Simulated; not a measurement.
# O8Pd2Se2, LDA: a self-consistent calculation at fixed positions

Program: an electronic-structure code (development build), plane waves with its own PAW datasets. The cell is a known structure type with other elements put in, at an estimated volume, with no exact symmetry. It was generated, and needn't be a real material.

## Input

Lengths are in Å, energies in eV and positions fractional. Keys for the starting density, mixing and convergence are left out.

```yaml
crystal:
  lattice:
    - [4.08412643, 0.0, 0.0]
    - [-0.07785687, 6.28228733, 0.0]
    - [-1.99896263, -3.14584634, 5.83529378]
  atoms:
    - { symbol: O, position: [0.358, 0.786, 0.207] }
    - { symbol: Pd, position: [0.3593, 0.113, 0.2257] }
    - { symbol: O, position: [0.832, 0.251, 0.494] }
    - { symbol: O, position: [0.695, 0.057, 0.1] }
    - { symbol: O, position: [0.353, 0.422, 0.22] }
    - { symbol: O, position: [0.84, 0.758, 0.508] }
    - { symbol: Se, position: [0.8841, 0.373, 0.7582] }
    - { symbol: Pd, position: [0.6364, 0.8902, 0.7798] }
    - { symbol: O, position: [0.098, 0.958, 0.906] }
    - { symbol: O, position: [0.644, 0.578, 0.787] }
    - { symbol: O, position: [0.626, 0.195, 0.769] }
    - { symbol: Se, position: [0.6283, 0.6174, 0.2464] }
kpoints:
  mp_grid: { grid: [5, 3, 3], shift: [0.0, 0.5, 0.5] }
magnetization:
  spin_polarized: false
scf:
  occupations: { method: fermi_dirac, width: 0.046 }
  lower_state_search: "off"
hamiltonian:
  pseudopotentials: { kind: paw }
  xc: lda
basis:
  ecutwfc: 420
```

## Result

- Free energy: -28878.9703 eV per cell, -2406.5809 eV per atom (its zero depends on the PAW datasets)
- Energy extrapolated to zero smearing: -28878.9647 eV per cell
- Valence electrons: 116
- k-points at the start of the run: 23
- Spin: not polarised

Electrons near each atom are the smooth valence density's integral over a sphere (radii in Å: O 0.95, Pd 1.40, Se 1.40). The spheres may overlap, only waves up to 11 Å⁻¹ are summed, and the values aren't ionic charges.

| Atom | Electrons |
|---|---|
| O 1 | 5.88 |
| Pd 2 | 18.01 |
| O 3 | 5.87 |
| O 4 | 5.68 |
| O 5 | 5.93 |
| O 6 | 5.88 |
| Se 7 | 18.21 |
| Pd 8 | 18.02 |
| O 9 | 5.68 |
| O 10 | 5.87 |
| O 11 | 5.94 |
| Se 12 | 18.36 |

Long-wave Fourier components of the smooth valence density, as its integral over the cell times exp(-iG·r), in electrons:

| h k l | d, Å | Re | Im |
|---|---|---|---|
| 0 0 1 | 5.835 | 8.83 | -0.09 |
| 0 1 -1 | 5.534 | 7.63 | -0.78 |
| 0 1 0 | 5.530 | 7.73 | -1.14 |
| 1 0 0 | 3.856 | -21.6 | 26.6 |
| 1 0 -1 | 3.854 | 21.7 | -26.7 |
| 1 -1 0 | 3.443 | 0.01 | 0.11 |
| 1 1 -1 | 3.405 | 0.10 | 0.01 |
| 0 1 -2 | 3.309 | 11.2 | 1.47 |
| 0 1 1 | 3.306 | 10.8 | 1.63 |
| 0 2 -1 | 3.141 | 50.5 | 0.01 |
| 1 -1 1 | 2.967 | -12.7 | -17.5 |
| 1 -1 -1 | 2.964 | 12.5 | 18.6 |
| 1 1 0 | 2.941 | -12.0 | -17.2 |
| 1 1 -2 | 2.941 | 11.4 | 18.3 |

This state isn't known to be the ground state.
